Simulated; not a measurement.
# NiF6Pt, PBE: a self-consistent calculation at fixed positions

Program: an electronic-structure code (development build), plane waves with its own PAW datasets. The cell is strained, with displaced atoms. It was generated, and needn't be a real material.

## Input

Lengths are in Å, energies in eV and positions fractional. Keys for the starting density, mixing and convergence are left out.

```yaml
crystal:
  lattice:
    - [5.042809, 0.08657, -0.118572]
    - [-2.446433, 4.189776, 0.108322]
    - [-2.606087, 1.420108, 4.604017]
  atoms:
    - { symbol: Ni, position: [0.520764, 0.540471, 0.489955] }
    - { symbol: F, position: [0.209832, 0.113283, 0.762157] }
    - { symbol: F, position: [0.875537, 0.359941, 0.726204] }
    - { symbol: F, position: [0.590629, 0.763285, 0.749417] }
    - { symbol: F, position: [0.730829, 0.926321, 0.232541] }
    - { symbol: F, position: [0.124761, 0.636094, 0.248689] }
    - { symbol: F, position: [0.34143, 0.219092, 0.281975] }
    - { symbol: Pt, position: [0.937631, 0.969424, 0.008586] }
kpoints:
  mp_grid: { grid: [4, 5, 4], shift: [0.0, 0.0, 0.0] }
magnetization:
  spin_polarized: false
scf:
  occupations: { method: fermi_dirac }
  lower_state_search: "off"
hamiltonian:
  pseudopotentials: { kind: paw }
  xc: pbe
basis:
  ecutwfc: 420
```

## Result

- Free energy: -23205.5537 eV per cell, -2900.6942 eV per atom (its zero depends on the PAW datasets)
- Energy extrapolated to zero smearing: -23205.4335 eV per cell
- Valence electrons: 78
- k-points at the start of the run: 42
- Spin: not polarised

Electrons near each atom are the smooth valence density's integral over a sphere (radii in Å: Ni 1.38, F 0.96, Pt 1.40). The spheres may overlap, only waves up to 11 Å⁻¹ are summed, and the values aren't ionic charges.

| Atom | Electrons |
|---|---|
| Ni 1 | 17.84 |
| F 2 | 6.66 |
| F 3 | 6.79 |
| F 4 | 6.80 |
| F 5 | 6.78 |
| F 6 | 6.79 |
| F 7 | 6.69 |
| Pt 8 | 18.05 |

Long-wave Fourier components of the smooth valence density, as its integral over the cell times exp(-iG·r), in electrons:

| h k l | d, Å | Re | Im |
|---|---|---|---|
| 0 0 1 | 4.524 | -2.63 | -1.63 |
| 1 0 0 | 4.147 | -1.75 | 5.16 |
| 1 -1 -1 | 4.129 | -0.31 | 1.86 |
| 0 1 0 | 4.011 | 2.17 | 4.89 |
| 1 0 -1 | 3.741 | 30.4 | 2.73 |
| 0 1 1 | 3.630 | 31.3 | -0.43 |
| 1 -1 0 | 3.525 | 28.0 | 7.52 |
| 1 -1 -2 | 2.726 | 17.3 | -3.56 |
| 1 0 1 | 2.648 | 17.4 | 2.97 |
| 0 1 -1 | 2.616 | 18.6 | 0.97 |
| 2 -1 -1 | 2.518 | 7.02 | 1.57 |
| 1 1 0 | 2.499 | 7.19 | -2.11 |
| 1 -2 -1 | 2.424 | 4.58 | 3.17 |
| 1 0 -2 | 2.341 | -9.17 | 9.75 |

This state isn't known to be the ground state.
